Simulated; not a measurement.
# ZnRh3, r2SCAN: a self-consistent calculation at fixed positions

Program: an electronic-structure code (development build), plane waves with its own PAW datasets. The system is an isolated atom, molecule or cluster in a periodic box.

## Input

Lengths are in Å, energies in eV and positions fractional. Keys for the starting density, mixing and convergence are left out.

```yaml
crystal:
  lattice:
    - [11.758125, 0.0, 0.0]
    - [0.0, 11.758125, 0.0]
    - [0.0, 0.0, 11.758125]
  atoms:
    - { symbol: Zn, position: [0.5, 0.5, 0.5] }
    - { symbol: Rh, position: [0.622620297, 0.377379703, 0.64081884] }
    - { symbol: Rh, position: [0.377379703, 0.622620297, 0.35918116] }
    - { symbol: Rh, position: [0.622620297, 0.377379703, 0.35918116] }
kpoints:
  mp_grid: { grid: [1, 1, 1], shift: [0.0, 0.0, 0.0] }
magnetization:
  spin_polarized: false
scf:
  occupations: { method: gaussian, width: 0.0386 }
  lower_state_search: "off"
hamiltonian:
  pseudopotentials: { kind: paw }
  xc: r2scan
basis:
  ecutwfc: 500
```

## Result

- Free energy: -22555.2143 eV per cell, -5638.8036 eV per atom (its zero depends on the PAW datasets)
- Energy extrapolated to zero smearing: -22555.1839 eV per cell
- Valence electrons: 63
- k-points at the start of the run: 1
- Spin: not polarised

Electrons near each atom are the smooth valence density's integral over a sphere (radii in Å: Zn 1.40, Rh 1.40). The spheres may overlap, only waves up to 11 Å⁻¹ are summed, and the values aren't ionic charges.

| Atom | Electrons |
|---|---|
| Zn 1 | 11.02 |
| Rh 2 | 15.81 |
| Rh 3 | 15.83 |
| Rh 4 | 15.80 |

Long-wave Fourier components of the smooth valence density, as its integral over the cell times exp(-iG·r), in electrons:

| h k l | d, Å | Re | Im |
|---|---|---|---|
| 0 0 1 | 11.758 | -43.1 | -12.7 |
| 0 1 0 | 11.758 | -47.1 | -11.4 |
| 1 0 0 | 11.758 | -47.1 | 11.4 |
| 0 1 1 | 8.314 | 41.7 | 16.0 |
| 0 1 -1 | 8.314 | 24.6 | -1.74 |
| 1 0 1 | 8.314 | 24.6 | 1.74 |
| 1 0 -1 | 8.314 | 41.7 | -16.0 |
| 1 1 0 | 8.314 | 59.1 | 0.00 |
| 1 -1 0 | 8.314 | 13.0 | -15.9 |
| 1 1 1 | 6.789 | -40.4 | -11.9 |
| 1 1 -1 | 6.789 | -40.4 | 11.9 |
| 1 -1 1 | 6.789 | -0.15 | 9.39 |
| 1 -1 -1 | 6.789 | -23.9 | 10.3 |
| 0 0 2 | 5.879 | 2.21 | 14.6 |

This state isn't known to be the ground state.
